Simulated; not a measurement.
# NH3, LDA: a self-consistent calculation at fixed positions

Program: an electronic-structure code (development build), plane waves with its own PAW datasets. The system is an isolated atom, molecule or cluster in a periodic box.

## Input

Lengths are in Å, energies in eV and positions fractional. Keys for the starting density, mixing and convergence are left out.

```yaml
crystal:
  lattice:
    - [10.416987, 0.0, 0.0]
    - [0.0, 9.384767, 0.0]
    - [0.0, 0.0, 10.269009]
  atoms:
    - { symbol: "N", position: [0.489343388, 0.533100049, 0.499303776] }
    - { symbol: H, position: [0.47014623, 0.466899951, 0.573303772] }
    - { symbol: H, position: [0.579365201, 0.505008294, 0.46044681] }
    - { symbol: H, position: [0.420634799, 0.505175817, 0.426696228] }
kpoints:
  mp_grid: { grid: [1, 1, 1], shift: [0.0, 0.0, 0.0] }
magnetization:
  spin_polarized: false
scf:
  occupations: { method: fixed }
  lower_state_search: "off"
hamiltonian:
  pseudopotentials: { kind: paw }
  xc: lda
basis:
  ecutwfc: 420
```

## Result

- Free energy: -421.3918 eV per cell, -105.3480 eV per atom (its zero depends on the PAW datasets)
- Valence electrons: 8
- k-points at the start of the run: 1
- Spin: not polarised

Electrons near each atom are the smooth valence density's integral over a sphere (radii in Å: N 1.02, H 0.66). The spheres may overlap, only waves up to 11 Å⁻¹ are summed, and the values aren't ionic charges.

| Atom | Electrons |
|---|---|
| N 1 | 5.35 |
| H 2 | 0.98 |
| H 3 | 0.89 |
| H 4 | 0.87 |

Long-wave Fourier components of the smooth valence density, as its integral over the cell times exp(-iG·r), in electrons:

| h k l | d, Å | Re | Im |
|---|---|---|---|
| 1 0 0 | 10.417 | -7.50 | -0.51 |
| 0 0 1 | 10.269 | -7.51 | -0.20 |
| 0 1 0 | 9.385 | -7.43 | 1.03 |
| 1 0 1 | 7.313 | 7.04 | 0.60 |
| 1 0 -1 | 7.313 | 7.07 | 0.30 |
| 1 1 0 | 6.973 | 7.02 | -0.51 |
| 1 -1 0 | 6.973 | 6.92 | 1.45 |
| 0 1 1 | 6.928 | 7.04 | -0.79 |
| 0 1 -1 | 6.928 | 6.93 | -1.20 |
| 1 1 1 | 5.769 | -6.66 | 0.37 |
| 1 1 -1 | 5.769 | -6.57 | 0.69 |
| 1 -1 1 | 5.769 | -6.45 | -1.51 |
| 1 -1 -1 | 5.769 | -6.57 | -1.23 |
| 2 0 0 | 5.208 | 6.20 | 0.90 |

This state isn't known to be the ground state.
